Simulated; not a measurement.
# K4S4Mn2, PBE: a self-consistent calculation at fixed positions

Program: an electronic-structure code (development build), plane waves with its own PAW datasets. The cell is a known structure type with other elements put in, then strained and with its atoms displaced. It was generated, and needn't be a real material.

## Input

Lengths are in Å, energies in eV and positions fractional. Keys for the starting density, mixing and convergence are left out.

```yaml
crystal:
  lattice:
    - [-0.027968, 0.055646, 6.454072]
    - [7.042131, -0.040244, -0.031121]
    - [3.498004, 6.587828, -3.185599]
  atoms:
    - { symbol: K, position: [0.136503, 0.186003, 0.317123] }
    - { symbol: K, position: [0.812684, 0.823893, 0.706968] }
    - { symbol: K, position: [0.334195, 0.486395, 0.718721] }
    - { symbol: K, position: [0.655886, 0.508642, 0.289444] }
    - { symbol: S, position: [0.894857, 0.297989, 0.814163] }
    - { symbol: S, position: [0.082071, 0.725915, 0.222702] }
    - { symbol: S, position: [0.585977, 0.07512, 0.218303] }
    - { symbol: S, position: [0.395562, 0.916734, 0.765423] }
    - { symbol: Mn, position: [0.253961, 0.993648, 0.001089] }
    - { symbol: Mn, position: [0.725513, 0.004752, 0.992121] }
kpoints:
  mp_grid: { grid: [3, 3, 3], shift: [0.0, 0.0, 0.0] }
magnetization:
  spin_polarized: false
scf:
  occupations: { method: fermi_dirac }
  lower_state_search: "off"
hamiltonian:
  pseudopotentials: { kind: paw }
  xc: pbe
basis:
  ecutwfc: 420
```

## Result

- Free energy: -17561.6830 eV per cell, -1756.1683 eV per atom (its zero depends on the PAW datasets)
- Energy extrapolated to zero smearing: -17561.4275 eV per cell
- Valence electrons: 90
- k-points at the start of the run: 14
- Spin: not polarised

Electrons near each atom are the smooth valence density's integral over a sphere (radii in Å: K 1.40, S 1.32, Mn 1.40). The spheres may overlap, only waves up to 11 Å⁻¹ are summed, and the values aren't ionic charges.

| Atom | Electrons |
|---|---|
| K 1 | 7.83 |
| K 2 | 7.84 |
| K 3 | 7.82 |
| K 4 | 7.81 |
| S 5 | 5.20 |
| S 6 | 5.21 |
| S 7 | 5.23 |
| S 8 | 5.24 |
| Mn 9 | 14.06 |
| Mn 10 | 14.15 |

Long-wave Fourier components of the smooth valence density, as its integral over the cell times exp(-iG·r), in electrons:

| h k l | d, Å | Re | Im |
|---|---|---|---|
| 0 0 1 | 6.635 | 23.4 | 0.83 |
| 0 1 0 | 6.249 | 25.2 | 0.14 |
| 0 1 1 | 6.191 | 21.8 | 0.27 |
| 1 0 0 | 5.843 | -2.53 | 0.93 |
| 1 0 -1 | 5.765 | -2.38 | 2.88 |
| 1 -1 -1 | 4.778 | 2.33 | -0.22 |
| 1 1 0 | 4.737 | -3.39 | -1.11 |
| 1 -1 0 | 3.915 | 3.13 | 1.18 |
| 1 1 1 | 3.865 | -7.43 | -0.84 |
| 1 1 -1 | 3.846 | 7.03 | 2.13 |
| 1 -1 -2 | 3.841 | -6.37 | -1.35 |
| 0 1 -1 | 3.764 | 30.4 | -0.36 |
| 0 1 2 | 3.727 | 34.2 | -2.28 |
| 1 0 1 | 3.678 | -2.11 | -0.74 |

This state isn't known to be the ground state.
